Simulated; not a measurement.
# Fe4B4Br12, r2SCAN: a self-consistent calculation at fixed positions

Program: an electronic-structure code (development build), plane waves with its own PAW datasets. The cell is disordered. It was generated, and needn't be a real material.

## Input

Lengths are in Å, energies in eV and positions fractional. Keys for the starting density, mixing and convergence are left out.

```yaml
crystal:
  lattice:
    - [8.62508, 0.103368, 0.79492]
    - [1.306881, 7.834637, -0.382281]
    - [-1.83119, 0.702521, 8.072643]
  atoms:
    - { symbol: Fe, position: [0.792751, 0.51912, 0.329574] }
    - { symbol: Fe, position: [0.454081, 0.49003, 0.101669] }
    - { symbol: Fe, position: [0.22685, 0.739985, 0.362851] }
    - { symbol: Fe, position: [0.954013, 0.087302, 0.278712] }
    - { symbol: B, position: [0.053441, 0.147767, 0.960426] }
    - { symbol: B, position: [0.922369, 0.803705, 0.493341] }
    - { symbol: B, position: [0.305076, 0.32413, 0.813806] }
    - { symbol: B, position: [0.107748, 0.603228, 0.047773] }
    - { symbol: Br, position: [0.587573, 0.154528, 0.335568] }
    - { symbol: Br, position: [0.334162, 0.90387, 0.050282] }
    - { symbol: Br, position: [0.248267, 0.684706, 0.750453] }
    - { symbol: Br, position: [0.319187, 0.061074, 0.567369] }
    - { symbol: Br, position: [0.626359, 0.784469, 0.602175] }
    - { symbol: Br, position: [0.891236, 0.282785, 0.654279] }
    - { symbol: Br, position: [0.920981, 0.861891, 0.832193] }
    - { symbol: Br, position: [0.702064, 0.868324, 0.101987] }
    - { symbol: Br, position: [0.204198, 0.345257, 0.297184] }
    - { symbol: Br, position: [0.484494, 0.448838, 0.564068] }
    - { symbol: Br, position: [0.768786, 0.513484, 0.938688] }
    - { symbol: Br, position: [0.614235, 0.135026, 0.799074] }
kpoints:
  mp_grid: { grid: [2, 3, 3], shift: [0.5, 0.0, 0.5] }
magnetization:
  spin_polarized: false
scf:
  occupations: { method: methfessel_paxton, width: 0.0169 }
  lower_state_search: "off"
hamiltonian:
  pseudopotentials: { kind: paw }
  xc: r2scan
basis:
  ecutwfc: 500
```

## Result

- Free energy: -52046.9394 eV per cell, -2602.3470 eV per atom (its zero depends on the PAW datasets)
- Energy extrapolated to zero smearing: -52046.9394 eV per cell
- Valence electrons: 160
- k-points at the start of the run: 9
- Spin: not polarised

Electrons near each atom are the smooth valence density's integral over a sphere (radii in Å: Fe 1.40, B 1.15, Br 1.40). The spheres may overlap, only waves up to 11 Å⁻¹ are summed, and the values aren't ionic charges.

| Atom | Electrons |
|---|---|
| Fe 1 | 14.63 |
| Fe 2 | 14.64 |
| Fe 3 | 14.65 |
| Fe 4 | 14.64 |
| B 5 | 1.81 |
| B 6 | 1.84 |
| B 7 | 1.81 |
| B 8 | 1.84 |
| Br 9 | 5.85 |
| Br 10 | 5.92 |
| Br 11 | 5.91 |
| Br 12 | 5.91 |
| Br 13 | 5.89 |
| Br 14 | 5.92 |
| Br 15 | 5.90 |
| Br 16 | 5.87 |
| Br 17 | 5.93 |
| Br 18 | 5.88 |
| Br 19 | 5.89 |
| Br 20 | 5.91 |

Long-wave Fourier components of the smooth valence density, as its integral over the cell times exp(-iG·r), in electrons:

| h k l | d, Å | Re | Im |
|---|---|---|---|
| 1 0 0 | 8.461 | -3.33 | 2.99 |
| 0 0 1 | 8.236 | -7.57 | -29.3 |
| 0 1 0 | 7.833 | -10.0 | 7.42 |
| 1 0 -1 | 6.332 | -5.86 | 9.89 |
| 1 1 0 | 6.317 | 27.9 | -2.62 |
| 0 1 1 | 5.742 | -3.32 | 8.80 |
| 0 1 -1 | 5.612 | -3.85 | -7.69 |
| 1 0 1 | 5.549 | -9.14 | -6.01 |
| 1 -1 0 | 5.309 | 4.85 | -1.73 |
| 1 1 -1 | 5.216 | 8.28 | 21.6 |
| 1 1 1 | 4.830 | -6.84 | -8.60 |
| 1 -1 -1 | 4.676 | 11.4 | 12.8 |
| 1 -1 1 | 4.276 | 14.8 | 0.04 |
| 2 0 0 | 4.230 | -11.5 | 16.2 |

This state isn't known to be the ground state.
